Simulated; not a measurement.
# O, a composed functional: a self-consistent calculation at fixed positions

Program: an electronic-structure code (development build), plane waves with its own PAW datasets. The system is an isolated atom, molecule or cluster in a periodic box.

## Input

Lengths are in Å, energies in eV and positions fractional. Keys for the starting density, mixing and convergence are left out.

```yaml
crystal:
  lattice:
    - [11.898682, 0.0, 0.0]
    - [0.0, 10.075588, 0.0]
    - [0.0, 0.0, 11.65822]
  atoms:
    - { symbol: O, position: [0.185534, 0.752745, 0.552735] }
kpoints:
  mp_grid: { grid: [1, 1, 1], shift: [0.0, 0.0, 0.0] }
magnetization:
  spin_polarized: false
scf:
  occupations: { method: fermi_dirac }
  lower_state_search: "off"
hamiltonian:
  pseudopotentials: { kind: paw }
  xc: { exchange: b88, correlation: none }
basis:
  ecutwfc: 420
```

## Result

- Free energy: -555.0132 eV per cell, -555.0132 eV per atom (its zero depends on the PAW datasets)
- Energy extrapolated to zero smearing: -554.8223 eV per cell
- Valence electrons: 6
- k-points at the start of the run: 1
- Spin: not polarised

Electrons near each atom are the smooth valence density's integral over a sphere (radii in Å: O 0.95). The spheres may overlap, only waves up to 11 Å⁻¹ are summed, and the values aren't ionic charges.

| Atom | Electrons |
|---|---|
| O 1 | 4.98 |

Long-wave Fourier components of the smooth valence density, as its integral over the cell times exp(-iG·r), in electrons:

| h k l | d, Å | Re | Im |
|---|---|---|---|
| 1 0 0 | 11.899 | 2.30 | -5.37 |
| 0 0 1 | 11.658 | -5.52 | 1.90 |
| 0 1 0 | 10.076 | 0.10 | 5.79 |
| 1 0 1 | 8.327 | -0.42 | 5.68 |
| 1 0 -1 | 8.327 | -3.83 | 4.22 |
| 1 1 0 | 7.689 | 5.23 | 2.13 |
| 1 -1 0 | 7.689 | -5.15 | -2.31 |
| 0 1 1 | 7.623 | -1.93 | -5.30 |
| 0 1 -1 | 7.623 | 1.74 | -5.36 |
| 1 1 1 | 6.419 | -5.49 | -0.31 |
| 1 1 -1 | 6.419 | -4.14 | -3.62 |
| 1 -1 1 | 6.419 | 5.48 | 0.50 |
| 1 -1 -1 | 6.419 | 4.01 | 3.76 |
| 2 0 0 | 5.949 | -3.74 | -3.93 |

This state isn't known to be the ground state.
